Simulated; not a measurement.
# Na2Ge2Er2, LDA with spin-orbit coupling: a self-consistent calculation at fixed positions

Program: an electronic-structure code (development build), plane waves with its own PAW datasets. The cell is a known structure type with other elements put in, at an estimated volume. It was generated, and needn't be a real material.

## Input

Lengths are in Å, energies in eV and positions fractional. Keys for the starting density, mixing and convergence are left out.

```yaml
crystal:
  lattice:
    - [4.23177142, 0.0, 0.0]
    - [0.0, 4.23177142, 0.0]
    - [0.0, 0.0, 7.95867992]
  atoms:
    - { symbol: Na, position: [0.75, 0.25, 0.0] }
    - { symbol: Na, position: [0.25, 0.75, 0.0] }
    - { symbol: Ge, position: [0.25, 0.25, 0.2491] }
    - { symbol: Ge, position: [0.75, 0.75, 0.7509] }
    - { symbol: Er, position: [0.25, 0.25, 0.6569], spin: 3, spin_axis: [-0.17642, -0.70451, 0.68741] }
    - { symbol: Er, position: [0.75, 0.75, 0.3431], spin: 3, spin_axis: [-0.17642, -0.70451, 0.68741] }
kpoints:
  mp_grid: { grid: [4, 4, 3], shift: [0.0, 0.0, 0.0] }
magnetization:
  noncollinear: true
  spin_orbit: true
scf:
  occupations: { method: fermi_dirac, width: 0.064 }
hamiltonian:
  pseudopotentials: { kind: paw_fr }
  xc: lda
basis:
  ecutwfc: 420
```

## Result

- Free energy: -35119.6896 eV per cell, -5853.2816 eV per atom (its zero depends on the PAW datasets)
- Energy extrapolated to zero smearing: -35119.5825 eV per cell
- Valence electrons: 90
- k-points at the start of the run: 26
- Spin: spinor wavefunctions
- Total spin moment of the cell: about (-1.9, -1.9, 3.5) μB

Electrons near each atom are the smooth valence density's integral over a sphere (radii in Å: Na 1.40, Ge 1.40, Er 1.40). The spheres may overlap, only waves up to 11 Å⁻¹ are summed, and the values aren't ionic charges. The spin moments are the program's own, under a smooth weight round each atom that overlaps its neighbours', so an atom can show some of a neighbour's spin and they needn't add up to the total.

| Atom | Electrons | Spin moment (x, y, z), μB |
|---|---|---|
| Na 1 | 8.45 | 0.00, 0.00, 0.00 |
| Na 2 | 8.45 | 0.00, 0.00, 0.00 |
| Ge 3 | 12.99 | 0.00, 0.00, -0.01 |
| Ge 4 | 12.99 | 0.00, 0.00, -0.01 |
| Er 5 | 19.89 | -0.89, -0.89, 1.74 |
| Er 6 | 19.89 | -0.89, -0.89, 1.74 |

Long-wave Fourier components of the smooth valence density, as its integral over the cell times exp(-iG·r), in electrons:

| h k l | d, Å | Re | Im |
|---|---|---|---|
| 0 0 1 | 7.959 | -5.44 | 0.00 |
| 0 0 2 | 3.979 | -21.0 | 0.00 |
| 0 1 1 | 3.736 | 5.39 | 0.00 |
| 0 1 -1 | 3.736 | -5.39 | 0.00 |
| 1 0 1 | 3.736 | 5.39 | 0.00 |
| 1 0 -1 | 3.736 | -5.39 | 0.00 |
| 1 1 0 | 2.992 | -34.9 | 0.00 |
| 1 -1 0 | 2.992 | 34.9 | 0.00 |
| 0 1 2 | 2.899 | -26.4 | 0.00 |
| 0 1 -2 | 2.899 | 26.4 | 0.00 |
| 1 0 2 | 2.899 | -26.4 | 0.00 |
| 1 0 -2 | 2.899 | 26.4 | 0.00 |
| 1 1 1 | 2.801 | 28.2 | 0.00 |
| 1 1 -1 | 2.801 | 28.1 | 0.00 |

This state isn't known to be the ground state. An open f shell has many self-consistent states, and a run often ends in a higher one.
